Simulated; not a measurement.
# As8Br2O12K2, PBE: a self-consistent calculation at fixed positions

Program: an electronic-structure code (development build), plane waves with its own PAW datasets. The cell is disordered. It was generated, and needn't be a real material.

## Input

Lengths are in Å, energies in eV and positions fractional. Keys for the starting density, mixing and convergence are left out.

```yaml
crystal:
  lattice:
    - [7.377006, 0.080454, -0.479115]
    - [-0.802876, 8.405823, -0.288909]
    - [1.11662, 0.723632, 7.443629]
  atoms:
    - { symbol: As, position: [0.552459, 0.414778, 0.283462] }
    - { symbol: As, position: [0.072713, 0.700331, 0.189859] }
    - { symbol: As, position: [0.131925, 0.301927, 0.812664] }
    - { symbol: As, position: [0.497015, 0.794843, 0.554595] }
    - { symbol: As, position: [0.098925, 0.983924, 0.964532] }
    - { symbol: As, position: [0.554359, 0.627776, 0.890181] }
    - { symbol: As, position: [0.616059, 0.81767, 0.185068] }
    - { symbol: As, position: [0.730613, 0.484368, 0.59763] }
    - { symbol: Br, position: [0.851446, 0.460238, 0.004592] }
    - { symbol: Br, position: [0.176853, 0.637594, 0.747332] }
    - { symbol: O, position: [0.922661, 0.801072, 0.685707] }
    - { symbol: O, position: [0.165744, 0.809258, 0.47139] }
    - { symbol: O, position: [0.820906, 0.790772, 0.433748] }
    - { symbol: O, position: [0.735036, 0.201394, 0.165078] }
    - { symbol: O, position: [0.373072, 0.858751, 0.856559] }
    - { symbol: O, position: [0.327827, 0.113702, 0.66844] }
    - { symbol: O, position: [0.082202, 0.008995, 0.599672] }
    - { symbol: O, position: [0.401106, 0.354889, 0.59005] }
    - { symbol: O, position: [0.261433, 0.491194, 0.018692] }
    - { symbol: O, position: [0.343404, 0.969017, 0.168804] }
    - { symbol: O, position: [0.860709, 0.756105, 0.959928] }
    - { symbol: O, position: [0.881769, 0.004863, 0.229876] }
    - { symbol: K, position: [0.713803, 0.095661, 0.779347] }
    - { symbol: K, position: [0.076057, 0.310911, 0.35792] }
kpoints:
  mp_grid: { grid: [3, 2, 3], shift: [0.5, 0.5, 0.5] }
magnetization:
  spin_polarized: false
scf:
  occupations: { method: fermi_dirac, width: 0.0561 }
  lower_state_search: "off"
hamiltonian:
  pseudopotentials: { kind: paw }
  xc: pbe
basis:
  ecutwfc: 420
```

## Result

- Free energy: -54256.2206 eV per cell, -2260.6759 eV per atom (its zero depends on the PAW datasets)
- Energy extrapolated to zero smearing: -54256.1179 eV per cell
- Valence electrons: 224
- k-points at the start of the run: 9
- Spin: not polarised

Electrons near each atom are the smooth valence density's integral over a sphere (radii in Å: As 1.40, Br 1.40, O 0.95, K 1.40). The spheres may overlap, only waves up to 11 Å⁻¹ are summed, and the values aren't ionic charges.

| Atom | Electrons |
|---|---|
| As 1 | 13.42 |
| As 2 | 13.32 |
| As 3 | 13.47 |
| As 4 | 13.42 |
| As 5 | 13.37 |
| As 6 | 13.48 |
| As 7 | 13.41 |
| As 8 | 13.51 |
| Br 9 | 5.96 |
| Br 10 | 5.84 |
| O 11 | 5.20 |
| O 12 | 5.23 |
| O 13 | 5.25 |
| O 14 | 5.26 |
| O 15 | 5.33 |
| O 16 | 5.21 |
| O 17 | 5.18 |
| O 18 | 5.29 |
| O 19 | 5.34 |
| O 20 | 5.26 |
| O 21 | 5.36 |
| O 22 | 5.25 |
| K 23 | 7.80 |
| K 24 | 7.80 |

Long-wave Fourier components of the smooth valence density, as its integral over the cell times exp(-iG·r), in electrons:

| h k l | d, Å | Re | Im |
|---|---|---|---|
| 0 1 0 | 8.408 | -3.81 | 33.4 |
| 0 0 1 | 7.523 | 11.0 | 8.47 |
| 1 0 0 | 7.339 | 0.28 | 1.91 |
| 1 -1 0 | 5.782 | 25.1 | -3.72 |
| 0 1 1 | 5.766 | 12.9 | 3.79 |
| 1 0 1 | 5.504 | 27.7 | -4.92 |
| 0 1 -1 | 5.460 | -2.09 | 6.13 |
| 1 1 0 | 5.307 | 7.83 | -21.4 |
| 1 0 -1 | 5.035 | -1.56 | -7.33 |
| 1 -1 1 | 4.657 | -4.20 | 19.9 |
| 1 1 1 | 4.554 | 23.3 | -4.53 |
| 1 -1 -1 | 4.514 | 4.41 | 0.49 |
| 0 2 0 | 4.204 | -10.4 | 27.9 |
| 1 1 -1 | 4.148 | -18.2 | 11.1 |

This state isn't known to be the ground state.
